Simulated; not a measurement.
# Rh3B, r2SCAN: a self-consistent calculation at fixed positions

Program: an electronic-structure code (development build), plane waves with its own PAW datasets. The cell is a known structure type with other elements put in, then strained and with its atoms displaced. It was generated, and needn't be a real material.

## Input

Lengths are in Å, energies in eV and positions fractional. Keys for the starting density, mixing and convergence are left out.

```yaml
crystal:
  lattice:
    - [3.594065, 0.00481, -0.002934]
    - [0.00481, 3.58183, -0.015048]
    - [-0.002934, -0.015048, 3.610705]
  atoms:
    - { symbol: Rh, position: [0.969055, 0.491981, 0.526269] }
    - { symbol: Rh, position: [0.55244, 0.029259, 0.522741] }
    - { symbol: Rh, position: [0.59028, 0.46296, 0.003566] }
    - { symbol: B, position: [0.050734, 0.992554, 0.033144] }
kpoints:
  mp_grid: { grid: [5, 5, 5], shift: [0.0, 0.5, 0.5] }
magnetization:
  spin_polarized: false
scf:
  occupations: { method: fermi_dirac }
  lower_state_search: "off"
hamiltonian:
  pseudopotentials: { kind: paw }
  xc: r2scan
basis:
  ecutwfc: 500
```

## Result

- Free energy: -19398.3353 eV per cell, -4849.5838 eV per atom (its zero depends on the PAW datasets)
- Energy extrapolated to zero smearing: -19398.2761 eV per cell
- Valence electrons: 54
- k-points at the start of the run: 63
- Spin: not polarised

Electrons near each atom are the smooth valence density's integral over a sphere (radii in Å: Rh 1.40, B 1.15). The spheres may overlap, only waves up to 11 Å⁻¹ are summed, and the values aren't ionic charges.

| Atom | Electrons |
|---|---|
| Rh 1 | 17.14 |
| Rh 2 | 16.99 |
| Rh 3 | 17.08 |
| B 4 | 2.49 |

Long-wave Fourier components of the smooth valence density, as its integral over the cell times exp(-iG·r), in electrons:

| h k l | d, Å | Re | Im |
|---|---|---|---|
| 0 0 1 | 3.611 | -10.3 | 3.13 |
| 1 0 0 | 3.594 | -8.27 | 12.4 |
| 0 1 0 | 3.582 | -10.4 | -5.58 |
| 0 1 -1 | 2.554 | -8.22 | 0.26 |
| 1 0 -1 | 2.549 | -6.50 | -0.27 |
| 1 0 1 | 2.545 | -7.83 | 0.19 |
| 1 1 0 | 2.540 | -7.31 | -0.98 |
| 1 -1 0 | 2.534 | -10.9 | -6.88 |
| 0 1 1 | 2.532 | -7.60 | -0.18 |
| 1 1 -1 | 2.085 | 20.3 | -1.95 |
| 1 -1 1 | 2.079 | 19.0 | -7.59 |
| 1 1 1 | 2.071 | 19.6 | -6.40 |
| 1 -1 -1 | 2.069 | 19.1 | -2.89 |
| 0 0 2 | 1.805 | 16.5 | -3.73 |

This state isn't known to be the ground state.
